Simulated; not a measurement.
# LaSnNi, PBE: a self-consistent calculation at fixed positions

Program: an electronic-structure code (development build), plane waves with its own PAW datasets. The cell is a known structure type with other elements put in, at an estimated volume. It was generated, and needn't be a real material.

## Input

Lengths are in Å, energies in eV and positions fractional. Keys for the starting density, mixing and convergence are left out.

```yaml
crystal:
  lattice:
    - [0.0, 3.23714, 3.23714]
    - [3.23714, 0.0, 3.23714]
    - [3.23714, 3.23714, 0.0]
  atoms:
    - { symbol: La, position: [0.25, 0.25, 0.25] }
    - { symbol: Sn, position: [0.0, 0.0, 0.0] }
    - { symbol: Ni, position: [0.5, 0.5, 0.5] }
kpoints:
  mp_grid: { grid: [5, 5, 5], shift: [0.0, 0.0, 0.0] }
magnetization:
  spin_polarized: false
scf:
  occupations: { method: fermi_dirac }
  lower_state_search: "off"
hamiltonian:
  pseudopotentials: { kind: paw }
  xc: pbe
basis:
  ecutwfc: 420
```

## Result

- Free energy: -18112.1689 eV per cell, -6037.3896 eV per atom (its zero depends on the PAW datasets)
- Energy extrapolated to zero smearing: -18112.1336 eV per cell
- Valence electrons: 43
- k-points at the start of the run: 10
- Spin: not polarised

Electrons near each atom are the smooth valence density's integral over a sphere (radii in Å: La 1.40, Sn 1.40, Ni 1.38). The spheres may overlap, only waves up to 11 Å⁻¹ are summed, and the values aren't ionic charges.

| Atom | Electrons |
|---|---|
| La 1 | 8.64 |
| Sn 2 | 12.54 |
| Ni 3 | 17.44 |

Long-wave Fourier components of the smooth valence density, as the integral over the cell of the density times exp(-iG·r), in electrons:

| h k l | d, Å | Re | Im |
|---|---|---|---|
| 0 0 1 | 3.738 | -5.31 | -5.52 |
| 0 1 0 | 3.738 | -5.31 | -5.52 |
| 1 0 0 | 3.738 | -5.31 | -5.52 |
| 1 1 1 | 3.738 | -5.31 | 5.52 |
| 0 1 1 | 3.237 | 18.2 | 0.00 |
| 1 0 1 | 3.237 | 18.2 | 0.00 |
| 1 1 0 | 3.237 | 18.2 | 0.00 |
| 0 1 -1 | 2.289 | 20.0 | 0.00 |
| 1 0 -1 | 2.289 | 20.0 | 0.00 |
| 1 1 2 | 2.289 | 20.0 | 0.00 |
| 1 2 1 | 2.289 | 20.0 | 0.00 |
| 1 -1 0 | 2.289 | 20.0 | 0.00 |
| 2 1 1 | 2.289 | 20.0 | 0.00 |
| 0 1 2 | 1.952 | -5.25 | 1.21 |

This state isn't known to be the ground state. Spin polarisation was switched off, and a magnetic state may lie much lower.
